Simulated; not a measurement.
# Pd6Ta2, PBE: a self-consistent calculation at fixed positions

Program: an electronic-structure code (development build), plane waves with its own PAW datasets. The cell matches entry 1523443 of the Crystallography Open Database, at 0.983 times its volume per atom.

## Input

Lengths are in Å, energies in eV and positions fractional. Keys for the starting density, mixing and convergence are left out.

```yaml
crystal:
  lattice:
    - [-3.85801144, 3.85801144, 7.93278743]
    - [1.92900572, -1.92900572, 3.96639372]
    - [1.92900572, 1.92900572, -3.96639372]
  atoms:
    - { symbol: Pd, position: [0.375, 0.25, 0.5] }
    - { symbol: Pd, position: [0.875, 0.25, 0.5] }
    - { symbol: Pd, position: [0.125, 0.75, 0.5] }
    - { symbol: Pd, position: [0.625, 0.75, 0.5] }
    - { symbol: Ta, position: [0.0, 0.0, 0.0] }
    - { symbol: Ta, position: [0.5, 0.0, 0.0] }
    - { symbol: Pd, position: [0.25, 0.5, 0.0] }
    - { symbol: Pd, position: [0.75, 0.5, 0.0] }
kpoints:
  mp_grid: { grid: [3, 5, 7], shift: [0.0, 0.0, 0.0] }
magnetization:
  spin_polarized: false
scf:
  occupations: { method: fermi_dirac }
hamiltonian:
  pseudopotentials: { kind: paw }
  xc: pbe
basis:
  ecutwfc: 420
```

## Result

- Free energy: -61705.2954 eV per cell, -7713.1619 eV per atom (its zero depends on the PAW datasets)
- Energy extrapolated to zero smearing: -61705.2449 eV per cell
- Valence electrons: 134
- k-points at the start of the run: 53
- Spin: not polarised

Electrons near each atom are the smooth valence density's integral over a sphere (radii in Å: Pd 1.40, Ta 1.40). The spheres may overlap, only waves up to 11 Å⁻¹ are summed, and the values aren't ionic charges.

| Atom | Electrons |
|---|---|
| Pd 1 | 17.59 |
| Pd 2 | 17.59 |
| Pd 3 | 17.59 |
| Pd 4 | 17.59 |
| Ta 5 | 11.18 |
| Ta 6 | 11.18 |
| Pd 7 | 17.61 |
| Pd 8 | 17.61 |

Long-wave Fourier components of the smooth valence density, as its integral over the cell times exp(-iG·r), in electrons:

| h k l | d, Å | Re | Im |
|---|---|---|---|
| 2 1 -1 | 3.966 | -10.8 | 0.00 |
| 0 1 -1 | 3.470 | -10.7 | 0.00 |
| 2 0 -1 | 3.470 | -10.7 | 0.00 |
| 0 1 0 | 3.470 | -10.7 | 0.00 |
| 2 0 0 | 3.470 | -10.7 | 0.00 |
| 2 -1 0 | 2.728 | -9.92 | 0.00 |
| 0 0 1 | 2.728 | -9.92 | 0.00 |
| 2 1 -2 | 2.248 | 60.4 | 0.00 |
| 0 2 -1 | 2.248 | 60.4 | 0.00 |
| 4 0 -1 | 2.248 | 60.4 | 0.00 |
| 2 1 0 | 2.248 | 60.4 | 0.00 |
| 2 2 -2 | 2.181 | -8.63 | 0.00 |
| 4 1 -2 | 2.181 | -8.63 | 0.00 |
| 2 2 -1 | 2.181 | -8.63 | 0.00 |

This state isn't known to be the ground state.
